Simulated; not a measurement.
# Si2Pt2Th, a composed functional: a self-consistent calculation at fixed positions

Program: an electronic-structure code (development build), plane waves with its own PAW datasets. The cell is strained, with displaced atoms. It was generated, and needn't be a real material.

## Input

Lengths are in Å, energies in eV and positions fractional. Keys for the starting density, mixing and convergence are left out.

```yaml
crystal:
  lattice:
    - [0.056052, 4.325994, -0.074812]
    - [4.251802, 0.056052, 0.066785]
    - [2.077142, 2.277036, -4.868384]
  atoms:
    - { symbol: Si, position: [0.378307, 0.364061, 0.256026] }
    - { symbol: Si, position: [0.615826, 0.603689, 0.746762] }
    - { symbol: Pt, position: [0.735437, 0.255529, 0.500593] }
    - { symbol: Pt, position: [0.273181, 0.762109, 0.499998] }
    - { symbol: Th, position: [0.005, 0.021666, 0.00022] }
kpoints:
  mp_grid: { grid: [5, 5, 4], shift: [0.0, 0.0, 0.0] }
magnetization:
  spin_polarized: false
scf:
  occupations: { method: fermi_dirac, width: 0.0374 }
  lower_state_search: "off"
hamiltonian:
  pseudopotentials: { kind: paw }
  xc:
    exchange: { pbe: { weight: 1.0, kappa: 1.145, mu: 0.1137 } }
    correlation: { pbe: { weight: 1.0, beta: 0.0881 } }
basis:
  ecutwfc: 420
```

## Result

- Free energy: -38928.6089 eV per cell, -7785.7218 eV per atom (its zero depends on the PAW datasets)
- Energy extrapolated to zero smearing: -38928.6047 eV per cell
- Valence electrons: 56
- k-points at the start of the run: 51
- Spin: not polarised

Electrons near each atom are the smooth valence density's integral over a sphere (radii in Å: Si 1.40, Pt 1.40, Th 1.40). The spheres may overlap, only waves up to 11 Å⁻¹ are summed, and the values aren't ionic charges.

| Atom | Electrons |
|---|---|
| Si 1 | 3.81 |
| Si 2 | 3.85 |
| Pt 3 | 17.28 |
| Pt 4 | 17.26 |
| Th 5 | 8.50 |

Long-wave Fourier components of the smooth valence density, as its integral over the cell times exp(-iG·r), in electrons:

| h k l | d, Å | Re | Im |
|---|---|---|---|
| 0 0 1 | 4.860 | -22.0 | 0.05 |
| 1 0 1 | 4.003 | 6.64 | -0.32 |
| 0 1 0 | 3.940 | 3.67 | -1.15 |
| 1 0 0 | 3.899 | -0.03 | -0.15 |
| 0 1 1 | 3.848 | 2.80 | -1.01 |
| 1 1 1 | 3.072 | -15.8 | 1.48 |
| 1 -1 0 | 2.990 | -15.8 | -0.42 |
| 1 0 2 | 2.638 | 1.62 | -0.02 |
| 0 1 -1 | 2.618 | 3.13 | -0.24 |
| 1 -1 1 | 2.602 | 21.2 | 0.79 |
| 1 1 2 | 2.599 | 20.8 | -2.09 |
| 1 1 0 | 2.594 | 21.0 | -1.96 |
| 1 0 -1 | 2.550 | 5.44 | -0.11 |
| 0 1 2 | 2.538 | 3.54 | -0.28 |

This state isn't known to be the ground state.
